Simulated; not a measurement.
# SMn, a composed functional: a self-consistent calculation at fixed positions

Program: an electronic-structure code (development build), plane waves with its own PAW datasets. The cell is strained, with displaced atoms. It was generated, and needn't be a real material.

## Input

Lengths are in Å, energies in eV and positions fractional. Keys for the starting density, mixing and convergence are left out.

```yaml
crystal:
  lattice:
    - [-0.062728, 2.514258, 2.532883]
    - [2.601131, -0.087012, 2.557167]
    - [2.647233, 2.584644, -0.133114]
  atoms:
    - { symbol: S, position: [0.496583, 0.506107, 0.512918], spin: 0.0 }
    - { symbol: Mn, position: [0.992701, 0.02312, 0.999031], spin: 4.5 }
kpoints:
  mp_grid: { grid: [4, 4, 4], shift: [0, 0, 0] }
magnetization:
  spin_polarized: true
scf:
  occupations: { method: fermi_dirac }
hamiltonian:
  pseudopotentials: { kind: paw }
  xc:
    exchange: hjs_pbesol
    correlation: pbesol
    exx: { coeff: 0.19, omega: 0.275 }
basis:
  ecutwfc: 420
```

## Result

The hybrid ran on the mesh above. Its free energy and density were then corrected to a 6×6×6 mesh, by adding the change that a PBEsol run showed between the two meshes.

- Free energy: -4765.4623 eV per cell, -2382.7312 eV per atom (its zero depends on the PAW datasets)
- Valence electrons: 21
- k-points at the start of the run: 36
- Spin: collinear
- Total spin moment of the cell: about 5.1 μB

Electrons near each atom are the smooth valence density's integral over a sphere (radii in Å: S 1.32, Mn 1.40). The spheres may overlap, only waves up to 11 Å⁻¹ are summed, and the values aren't ionic charges. The spin moments are the program's own, from other spheres that don't overlap.

| Atom | Electrons | Spin moment, μB |
|---|---|---|
| S 1 | 5.45 | 0.15 |
| Mn 2 | 13.87 | 4.43 |

Long-wave Fourier components of the smooth valence density, as its integral over the cell times exp(-iG·r), in electrons:

| h k l | d, Å | Re | Im |
|---|---|---|---|
| 0 0 1 | 3.121 | 7.66 | 0.31 |
| 0 1 0 | 3.050 | 7.53 | -1.41 |
| 1 0 0 | 3.009 | 7.61 | 0.42 |
| 1 1 1 | 2.915 | 7.57 | -0.70 |
| 0 1 1 | 2.654 | 11.5 | -1.57 |
| 1 1 0 | 2.606 | 11.4 | -0.97 |
| 1 0 1 | 2.589 | 11.3 | 0.37 |
| 1 0 -1 | 1.899 | 7.78 | 0.35 |
| 0 1 -1 | 1.895 | 7.67 | -1.06 |
| 1 -1 0 | 1.861 | 7.42 | 1.37 |
| 1 1 2 | 1.846 | 7.43 | -0.69 |
| 1 2 1 | 1.822 | 7.12 | -1.69 |
| 2 1 1 | 1.784 | 7.07 | -0.35 |
| 0 1 2 | 1.618 | 5.81 | -0.76 |

This state isn't known to be the ground state.
